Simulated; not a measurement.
# AlAs, a composed functional: a self-consistent calculation at fixed positions

Program: an electronic-structure code (development build), plane waves with its own PAW datasets. The cell matches entry 1540257 of the Crystallography Open Database, at 0.974 times its volume per atom.

## Input

Lengths are in Å, energies in eV and positions fractional. Keys for the starting density, mixing and convergence are left out.

```yaml
crystal:
  lattice:
    - [0.0, 2.806002, 2.806002]
    - [2.806002, 0.0, 2.806002]
    - [2.806002, 2.806002, 0.0]
  atoms:
    - { symbol: Al, position: [0.0, 0.0, 0.0] }
    - { symbol: As, position: [0.25, 0.25, 0.25] }
kpoints:
  mp_grid: { grid: [3, 3, 3], shift: [0, 0, 0] }
magnetization:
  spin_polarized: false
scf:
  occupations: { method: fermi_dirac }
hamiltonian:
  pseudopotentials: { kind: paw }
  xc:
    exchange: pbe
    correlation: pbe
    exx: { coeff: 0.465, omega: 0.242 }
basis:
  ecutwfc: 420
```

## Result

The hybrid ran on the mesh above. Its free energy and density were then corrected to a 6×6×6 mesh, by adding the change that a PBE run showed between the two meshes.

- Free energy: -5397.8962 eV per cell, -2698.9481 eV per atom (its zero depends on the PAW datasets)
- Valence electrons: 18
- k-points at the start of the run: 4
- Spin: not polarised

Electrons near each atom are the smooth valence density's integral over a sphere (radii in Å: Al 1.40, As 1.40). The spheres may overlap, only waves up to 11 Å⁻¹ are summed, and the values aren't ionic charges.

| Atom | Electrons |
|---|---|
| Al 1 | 2.26 |
| As 2 | 14.39 |

Long-wave Fourier components of the smooth valence density, as its integral over the cell times exp(-iG·r), in electrons:

| h k l | d, Å | Re | Im |
|---|---|---|---|
| 0 0 1 | 3.240 | 0.64 | -10.7 |
| 0 1 0 | 3.240 | 0.64 | -10.7 |
| 1 0 0 | 3.240 | 0.64 | -10.7 |
| 1 1 1 | 3.240 | 0.64 | 10.7 |
| 0 1 1 | 2.806 | -9.31 | 0.00 |
| 1 0 1 | 2.806 | -9.31 | 0.00 |
| 1 1 0 | 2.806 | -9.31 | 0.00 |
| 0 1 -1 | 1.984 | 6.93 | 0.00 |
| 1 0 -1 | 1.984 | 6.93 | 0.00 |
| 1 1 2 | 1.984 | 6.93 | 0.00 |
| 1 2 1 | 1.984 | 6.93 | 0.00 |
| 1 -1 0 | 1.984 | 6.93 | 0.00 |
| 2 1 1 | 1.984 | 6.93 | 0.00 |
| 0 1 2 | 1.692 | -0.21 | 5.83 |

This state isn't known to be the ground state.
